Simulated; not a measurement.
# Hf2S2, BLYP with spin-orbit coupling: a self-consistent calculation at fixed positions

Program: an electronic-structure code (development build), plane waves with its own PAW datasets. The cell is a known structure type with other elements put in, then strained and with its atoms displaced. It was generated, and needn't be a real material.

## Input

Lengths are in Å, energies in eV and positions fractional. Keys for the starting density, mixing and convergence are left out.

```yaml
crystal:
  lattice:
    - [1.734163, 3.018388, 0.081792]
    - [-1.71246, 3.005858, 0.027988]
    - [0.10469, 0.123326, 6.991478]
  atoms:
    - { symbol: Hf, position: [0.995847, 0.023255, 0.001108] }
    - { symbol: Hf, position: [0.993443, 0.019156, 0.508862] }
    - { symbol: S, position: [0.301931, 0.341623, 0.245799] }
    - { symbol: S, position: [0.659247, 0.708824, 0.749141] }
kpoints:
  mp_grid: { grid: [6, 6, 3], shift: [0.5, 0.5, 0.5] }
magnetization:
  noncollinear: true
  spin_orbit: true
scf:
  occupations: { method: fermi_dirac }
hamiltonian:
  pseudopotentials: { kind: paw_fr }
  xc: blyp
basis:
  ecutwfc: 420
```

## Result

- Free energy: -33345.9793 eV per cell, -8336.4948 eV per atom (its zero depends on the PAW datasets)
- Energy extrapolated to zero smearing: -33345.9495 eV per cell
- Valence electrons: 64
- k-points at the start of the run: 54
- Spin: spinor wavefunctions, with every site's spin moment under 0.01 μB

Electrons near each atom are the smooth valence density's integral over a sphere (radii in Å: Hf 1.40, S 1.32). The spheres may overlap, only waves up to 11 Å⁻¹ are summed, and the values aren't ionic charges.

| Atom | Electrons |
|---|---|
| Hf 1 | 24.07 |
| Hf 2 | 24.07 |
| S 3 | 5.60 |
| S 4 | 5.65 |

Long-wave Fourier components of the smooth valence density, as its integral over the cell times exp(-iG·r), in electrons:

| h k l | d, Å | Re | Im |
|---|---|---|---|
| 0 0 1 | 6.986 | 0.14 | 1.16 |
| 0 0 2 | 3.493 | 31.4 | -2.63 |
| 1 1 0 | 3.011 | 31.2 | -3.34 |
| 1 0 0 | 2.999 | 32.4 | 0.88 |
| 0 1 0 | 2.982 | 32.2 | -4.26 |
| 1 1 1 | 2.801 | 3.52 | 0.07 |
| 1 0 1 | 2.801 | -4.19 | -0.03 |
| 0 1 -1 | 2.751 | 3.91 | -1.94 |
| 0 1 1 | 2.734 | -3.97 | 0.96 |
| 1 1 -1 | 2.730 | -3.46 | -1.30 |
| 1 0 -1 | 2.712 | 3.96 | -0.62 |
| 0 0 3 | 2.329 | 0.09 | 2.09 |
| 1 0 2 | 2.327 | 29.7 | -0.65 |
| 1 1 2 | 2.322 | 30.0 | -4.59 |

This state isn't known to be the ground state.
